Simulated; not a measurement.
# Zn6As4, r2SCAN: a self-consistent calculation at fixed positions

Program: an electronic-structure code (development build), plane waves with its own PAW datasets. The cell matches entry 1010125 of the Crystallography Open Database, at 1.014 times its volume per atom.

## Input

Lengths are in Å, energies in eV and positions fractional. Keys for the starting density, mixing and convergence are left out.

```yaml
crystal:
  lattice:
    - [5.836883, 0.0, 0.0]
    - [0.0, 5.836883, 0.0]
    - [0.0, 0.0, 5.836883]
  atoms:
    - { symbol: Zn, position: [0.0, 0.5, 0.5] }
    - { symbol: Zn, position: [0.0, 0.5, 0.0] }
    - { symbol: Zn, position: [0.5, 0.0, 0.5] }
    - { symbol: Zn, position: [0.0, 0.0, 0.5] }
    - { symbol: Zn, position: [0.5, 0.0, 0.0] }
    - { symbol: Zn, position: [0.5, 0.5, 0.0] }
    - { symbol: As, position: [0.25, 0.25, 0.25] }
    - { symbol: As, position: [0.25, 0.75, 0.75] }
    - { symbol: As, position: [0.75, 0.75, 0.25] }
    - { symbol: As, position: [0.75, 0.25, 0.75] }
kpoints:
  mp_grid: { grid: [3, 3, 3], shift: [0.5, 0.5, 0.5] }
magnetization:
  spin_polarized: false
scf:
  occupations: { method: cold, width: 0.233 }
  lower_state_search: "off"
hamiltonian:
  pseudopotentials: { kind: paw }
  xc: r2scan
basis:
  ecutwfc: 500
```

## Result

- Free energy: -39412.6188 eV per cell, -3941.2619 eV per atom (its zero depends on the PAW datasets)
- Energy extrapolated to zero smearing: -39412.6218 eV per cell
- Valence electrons: 132
- k-points at the start of the run: 4
- Spin: not polarised

Electrons near each atom are the smooth valence density's integral over a sphere (radii in Å: Zn 1.40, As 1.40). The spheres may overlap, only waves up to 11 Å⁻¹ are summed, and the values aren't ionic charges.

| Atom | Electrons |
|---|---|
| Zn 1 | 11.34 |
| Zn 2 | 11.34 |
| Zn 3 | 11.34 |
| Zn 4 | 11.34 |
| Zn 5 | 11.34 |
| Zn 6 | 11.34 |
| As 7 | 14.38 |
| As 8 | 14.38 |
| As 9 | 14.38 |
| As 10 | 14.38 |

Long-wave Fourier components of the smooth valence density, as the integral over the cell of the density times exp(-iG·r), in electrons:

| h k l | d, Å | Re | Im |
|---|---|---|---|
| 0 1 1 | 4.127 | -19.2 | 0.00 |
| 0 1 -1 | 4.127 | -19.2 | 0.00 |
| 1 0 1 | 4.127 | -19.2 | 0.00 |
| 1 0 -1 | 4.127 | -19.2 | 0.00 |
| 1 1 0 | 4.127 | -19.2 | 0.00 |
| 1 -1 0 | 4.127 | -19.2 | 0.00 |
| 1 1 1 | 3.370 | 0.00 | 43.4 |
| 1 1 -1 | 3.370 | 0.00 | -43.4 |
| 1 -1 1 | 3.370 | 0.00 | -43.4 |
| 1 -1 -1 | 3.370 | 0.00 | 43.4 |
| 0 0 2 | 2.918 | 10.2 | 0.00 |
| 0 2 0 | 2.918 | 10.2 | 0.00 |
| 2 0 0 | 2.918 | 10.2 | 0.00 |
| 1 1 2 | 2.383 | -14.6 | 0.00 |

This state isn't known to be the ground state.
